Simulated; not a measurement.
# Sn8Pt2, r2SCAN: a self-consistent calculation at fixed positions

Program: an electronic-structure code (development build), plane waves with its own PAW datasets. The cell is a known structure type with other elements put in, at an estimated volume. It was generated, and needn't be a real material.

## Input

Lengths are in Å, energies in eV and positions fractional. Keys for the starting density, mixing and convergence are left out.

```yaml
crystal:
  lattice:
    - [-6.544674, 0.0, 0.0]
    - [0.0, -6.548493, 0.0]
    - [0.0, 3.274246, 5.882257]
  atoms:
    - { symbol: Sn, position: [0.8361, 0.7813, 0.2416] }
    - { symbol: Sn, position: [0.1639, 0.4603, 0.2416] }
    - { symbol: Sn, position: [0.6639, 0.2813, 0.2416] }
    - { symbol: Sn, position: [0.3361, 0.9603, 0.2416] }
    - { symbol: Pt, position: [0.0, 0.0, 0.0] }
    - { symbol: Pt, position: [0.5, 0.5, 0.0] }
    - { symbol: Sn, position: [0.6688, 0.6949, 0.7182] }
    - { symbol: Sn, position: [0.3312, 0.0233, 0.7182] }
    - { symbol: Sn, position: [0.8312, 0.1949, 0.7182] }
    - { symbol: Sn, position: [0.1688, 0.5233, 0.7182] }
kpoints:
  mp_grid: { grid: [3, 3, 3], shift: [0.5, 0.0, 0.5] }
magnetization:
  spin_polarized: false
scf:
  occupations: { method: fermi_dirac }
  lower_state_search: "off"
hamiltonian:
  pseudopotentials: { kind: paw }
  xc: r2scan
basis:
  ecutwfc: 500
```

## Result

- Free energy: -73384.6214 eV per cell, -7338.4621 eV per atom (its zero depends on the PAW datasets)
- Energy extrapolated to zero smearing: -73384.5539 eV per cell
- Valence electrons: 148
- k-points at the start of the run: 8
- Spin: not polarised

Electrons near each atom are the smooth valence density's integral over a sphere (radii in Å: Sn 1.40, Pt 1.40). The spheres may overlap, only waves up to 11 Å⁻¹ are summed, and the values aren't ionic charges.

| Atom | Electrons |
|---|---|
| Sn 1 | 12.18 |
| Sn 2 | 12.18 |
| Sn 3 | 12.18 |
| Sn 4 | 12.18 |
| Pt 5 | 16.97 |
| Pt 6 | 16.97 |
| Sn 7 | 12.14 |
| Sn 8 | 12.14 |
| Sn 9 | 12.14 |
| Sn 10 | 12.14 |

Long-wave Fourier components of the smooth valence density, as the integral over the cell of the density times exp(-iG·r), in electrons:

| h k l | d, Å | Re | Im |
|---|---|---|---|
| 0 0 1 | 5.882 | 24.5 | -0.89 |
| 1 1 0 | 4.308 | 13.1 | -0.22 |
| 1 1 -1 | 4.308 | 13.1 | 0.22 |
| 1 -1 0 | 4.308 | 13.1 | 0.22 |
| 1 -1 1 | 4.308 | 13.1 | -0.22 |
| 0 2 -1 | 3.274 | -8.04 | 0.00 |
| 2 0 0 | 3.272 | -11.1 | 0.00 |
| 1 1 -2 | 2.992 | 34.7 | -2.97 |
| 1 -1 2 | 2.992 | 34.7 | 2.97 |
| 1 1 1 | 2.992 | 34.7 | 2.97 |
| 1 -1 -1 | 2.992 | 34.7 | -2.97 |
| 0 0 2 | 2.941 | -39.9 | -15.8 |
| 1 2 -1 | 2.928 | 0.16 | 0.00 |
| 1 -2 1 | 2.928 | -0.16 | 0.00 |

This state isn't known to be the ground state.
